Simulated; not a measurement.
# Ga4Cl4Au4, PBE: a self-consistent calculation at fixed positions

Program: an electronic-structure code (development build), plane waves with its own PAW datasets. The cell is a known structure type with other elements put in, then strained and with its atoms displaced. It was generated, and needn't be a real material.

## Input

Lengths are in Å, energies in eV and positions fractional. Keys for the starting density, mixing and convergence are left out.

```yaml
crystal:
  lattice:
    - [5.468191, 2.6e-05, 3.4e-05]
    - [6.4e-05, 13.517296, 8.0e-06]
    - [2.3e-05, 2.0e-06, 3.814263]
  atoms:
    - { symbol: Ga, position: [0.028446, 0.315311, 0.027297] }
    - { symbol: Ga, position: [0.988925, 0.685805, 0.999477] }
    - { symbol: Ga, position: [0.527889, 0.188064, 0.523858] }
    - { symbol: Ga, position: [0.473016, 0.817932, 0.478647] }
    - { symbol: Cl, position: [0.261067, 0.418388, 0.019753] }
    - { symbol: Cl, position: [0.746488, 0.570214, 0.993782] }
    - { symbol: Cl, position: [0.775629, 0.075721, 0.516646] }
    - { symbol: Cl, position: [0.254692, 0.931259, 0.53616] }
    - { symbol: Au, position: [0.263892, 0.158786, 0.991336] }
    - { symbol: Au, position: [0.781693, 0.851479, 0.007152] }
    - { symbol: Au, position: [0.734251, 0.344222, 0.50792] }
    - { symbol: Au, position: [0.244519, 0.653759, 0.487186] }
kpoints:
  mp_grid: { grid: [4, 2, 5], shift: [0.5, 0.0, 0.0] }
magnetization:
  spin_polarized: false
scf:
  occupations: { method: fermi_dirac }
  lower_state_search: "off"
hamiltonian:
  pseudopotentials: { kind: paw }
  xc: pbe
basis:
  ecutwfc: 420
```

## Result

- Free energy: -72048.4496 eV per cell, -6004.0375 eV per atom (its zero depends on the PAW datasets)
- Energy extrapolated to zero smearing: -72048.3808 eV per cell
- Valence electrons: 156
- k-points at the start of the run: 20
- Spin: not polarised

Electrons near each atom are the smooth valence density's integral over a sphere (radii in Å: Ga 1.40, Cl 1.28, Au 1.40). The spheres may overlap, only waves up to 11 Å⁻¹ are summed, and the values aren't ionic charges.

| Atom | Electrons |
|---|---|
| Ga 1 | 12.82 |
| Ga 2 | 12.60 |
| Ga 3 | 12.71 |
| Ga 4 | 12.55 |
| Cl 5 | 6.48 |
| Cl 6 | 6.32 |
| Cl 7 | 6.33 |
| Cl 8 | 6.40 |
| Au 9 | 17.92 |
| Au 10 | 17.80 |
| Au 11 | 17.88 |
| Au 12 | 17.90 |

Long-wave Fourier components of the smooth valence density, as its integral over the cell times exp(-iG·r), in electrons:

| h k l | d, Å | Re | Im |
|---|---|---|---|
| 0 1 0 | 13.517 | 0.38 | -1.66 |
| 0 2 0 | 6.759 | -42.6 | 1.47 |
| 1 0 0 | 5.468 | 1.11 | -1.46 |
| 1 1 0 | 5.069 | -13.6 | 6.40 |
| 1 -1 0 | 5.069 | -15.8 | -4.44 |
| 0 3 0 | 4.506 | 0.99 | 4.06 |
| 1 2 0 | 4.251 | -34.1 | 2.98 |
| 1 -2 0 | 4.251 | 34.2 | 1.74 |
| 0 0 1 | 3.814 | 0.20 | -0.73 |
| 0 1 1 | 3.671 | 2.40 | 2.45 |
| 0 1 -1 | 3.671 | -3.68 | -2.73 |
| 1 3 0 | 3.477 | 33.1 | -2.05 |
| 1 -3 0 | 3.477 | 34.8 | -1.13 |
| 0 4 0 | 3.379 | -44.6 | 1.84 |

This state isn't known to be the ground state.
